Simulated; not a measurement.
# Au8C2Te2Na2, LDA: a self-consistent calculation at fixed positions

Program: an electronic-structure code (development build), plane waves with its own PAW datasets. The cell is a stack of two films. It was generated, and needn't be a real material.

## Input

Lengths are in Å, energies in eV and positions fractional. Keys for the starting density, mixing and convergence are left out.

```yaml
crystal:
  lattice:
    - [4.956536, -0.082671, -0.02459]
    - [-0.137312, 8.190374, 0.156951]
    - [-0.038861, 0.149337, 7.861205]
  atoms:
    - { symbol: Au, position: [0.835383, 0.278003, 0.05767] }
    - { symbol: Au, position: [0.838323, 0.980971, 0.30894] }
    - { symbol: Au, position: [0.340064, 0.13743, 0.208676] }
    - { symbol: Au, position: [0.181561, 0.774461, 0.059711] }
    - { symbol: Au, position: [0.674598, 0.625214, 0.201435] }
    - { symbol: Au, position: [0.185763, 0.464039, 0.337018] }
    - { symbol: C, position: [0.990734, 0.525291, 0.084984] }
    - { symbol: C, position: [0.989903, 0.014563, 0.067566] }
    - { symbol: Te, position: [0.911624, 0.451464, 0.704737] }
    - { symbol: Te, position: [0.409338, 0.946274, 0.857571] }
    - { symbol: Au, position: [0.894136, 0.959328, 0.706702] }
    - { symbol: Au, position: [0.427615, 0.445494, 0.870369] }
    - { symbol: Na, position: [0.410426, 0.696405, 0.548749] }
    - { symbol: Na, position: [0.419113, 0.208817, 0.548719] }
kpoints:
  mp_grid: { grid: [4, 3, 3], shift: [0.0, 0.0, 0.5] }
magnetization:
  spin_polarized: false
scf:
  occupations: { method: methfessel_paxton, width: 0.2069 }
  lower_state_search: "off"
hamiltonian:
  pseudopotentials: { kind: paw }
  xc: lda
basis:
  ecutwfc: 420
```

## Result

- Free energy: -119982.3618 eV per cell, -8570.1687 eV per atom (its zero depends on the PAW datasets)
- Energy extrapolated to zero smearing: -119982.3629 eV per cell
- Valence electrons: 210
- k-points at the start of the run: 19
- Spin: not polarised

Electrons near each atom are the smooth valence density's integral over a sphere (radii in Å: Au 1.40, C 1.06, Te 1.40, Na 1.40). The spheres may overlap, only waves up to 11 Å⁻¹ are summed, and the values aren't ionic charges.

| Atom | Electrons |
|---|---|
| Au 1 | 17.80 |
| Au 2 | 17.81 |
| Au 3 | 17.77 |
| Au 4 | 18.03 |
| Au 5 | 17.83 |
| Au 6 | 17.77 |
| C 7 | 3.54 |
| C 8 | 3.48 |
| Te 9 | 14.01 |
| Te 10 | 14.27 |
| Au 11 | 17.74 |
| Au 12 | 17.72 |
| Na 13 | 8.28 |
| Na 14 | 8.30 |

Long-wave Fourier components of the smooth valence density, as its integral over the cell times exp(-iG·r), in electrons:

| h k l | d, Å | Re | Im |
|---|---|---|---|
| 0 1 0 | 8.182 | -1.35 | -3.72 |
| 0 0 1 | 7.857 | 29.8 | -21.0 |
| 0 1 1 | 5.778 | -2.77 | 1.92 |
| 0 1 -1 | 5.563 | 0.24 | -0.27 |
| 1 0 0 | 4.954 | 4.85 | -5.99 |
| 1 -1 0 | 4.302 | 4.28 | 6.27 |
| 1 0 -1 | 4.208 | 1.42 | 3.65 |
| 1 1 0 | 4.177 | 8.41 | 8.40 |
| 1 0 1 | 4.174 | -3.50 | -8.42 |
| 0 2 0 | 4.091 | 33.3 | 10.8 |
| 0 0 2 | 3.928 | -29.8 | -13.0 |
| 1 -1 -1 | 3.818 | -19.3 | -9.73 |
| 1 -1 1 | 3.730 | -15.3 | -29.2 |
| 1 1 1 | 3.706 | 22.8 | -5.90 |

This state isn't known to be the ground state.
